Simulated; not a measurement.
# Au, r2SCAN: a self-consistent calculation at fixed positions

Program: an electronic-structure code (development build), plane waves with its own PAW datasets. The cell is a known structure type with other elements put in, at an estimated volume. It was generated, and needn't be a real material.

## Input

Lengths are in Å, energies in eV and positions fractional. Keys for the starting density, mixing and convergence are left out.

```yaml
crystal:
  lattice:
    - [2.712219, 0.0, 0.0]
    - [0.904464, 2.556968, 0.0]
    - [0.904464, 0.639452, 2.475719]
  atoms:
    - { symbol: Au, position: [0.0, 0.0, 0.0] }
kpoints:
  mp_grid: { grid: [7, 7, 7], shift: [0.0, 0.0, 0.0] }
magnetization:
  spin_polarized: false
scf:
  occupations: { method: gaussian, width: 0.0425 }
  lower_state_search: "off"
hamiltonian:
  pseudopotentials: { kind: paw }
  xc: r2scan
basis:
  ecutwfc: 500
```

## Result

- Free energy: -13163.3574 eV per cell, -13163.3574 eV per atom (its zero depends on the PAW datasets)
- Energy extrapolated to zero smearing: -13163.3569 eV per cell
- Valence electrons: 19
- k-points at the start of the run: 44
- Spin: not polarised

Electrons near each atom are the smooth valence density's integral over a sphere (radii in Å: Au 1.40). The spheres may overlap, only waves up to 11 Å⁻¹ are summed, and the values aren't ionic charges.

| Atom | Electrons |
|---|---|
| Au 1 | 17.99 |

Long-wave Fourier components of the smooth valence density, as its integral over the cell times exp(-iG·r), in electrons:

| h k l | d, Å | Re | Im |
|---|---|---|---|
| 0 0 1 | 2.476 | 9.61 | 0.00 |
| 1 0 0 | 2.476 | 9.61 | 0.00 |
| 0 1 0 | 2.476 | 9.61 | 0.00 |
| 1 1 1 | 2.022 | 7.23 | 0.00 |
| 0 1 1 | 2.022 | 7.22 | 0.00 |
| 1 0 1 | 2.022 | 7.22 | 0.00 |
| 1 1 0 | 2.022 | 7.22 | 0.00 |
| 0 1 -1 | 1.566 | 4.24 | 0.00 |
| 1 0 -1 | 1.566 | 4.24 | 0.00 |
| 1 -1 0 | 1.566 | 4.24 | 0.00 |
| 1 1 2 | 1.323 | 2.55 | 0.00 |
| 2 1 1 | 1.323 | 2.55 | 0.00 |
| 1 2 1 | 1.323 | 2.55 | 0.00 |
| 1 1 -1 | 1.323 | 2.52 | 0.00 |

This state isn't known to be the ground state.
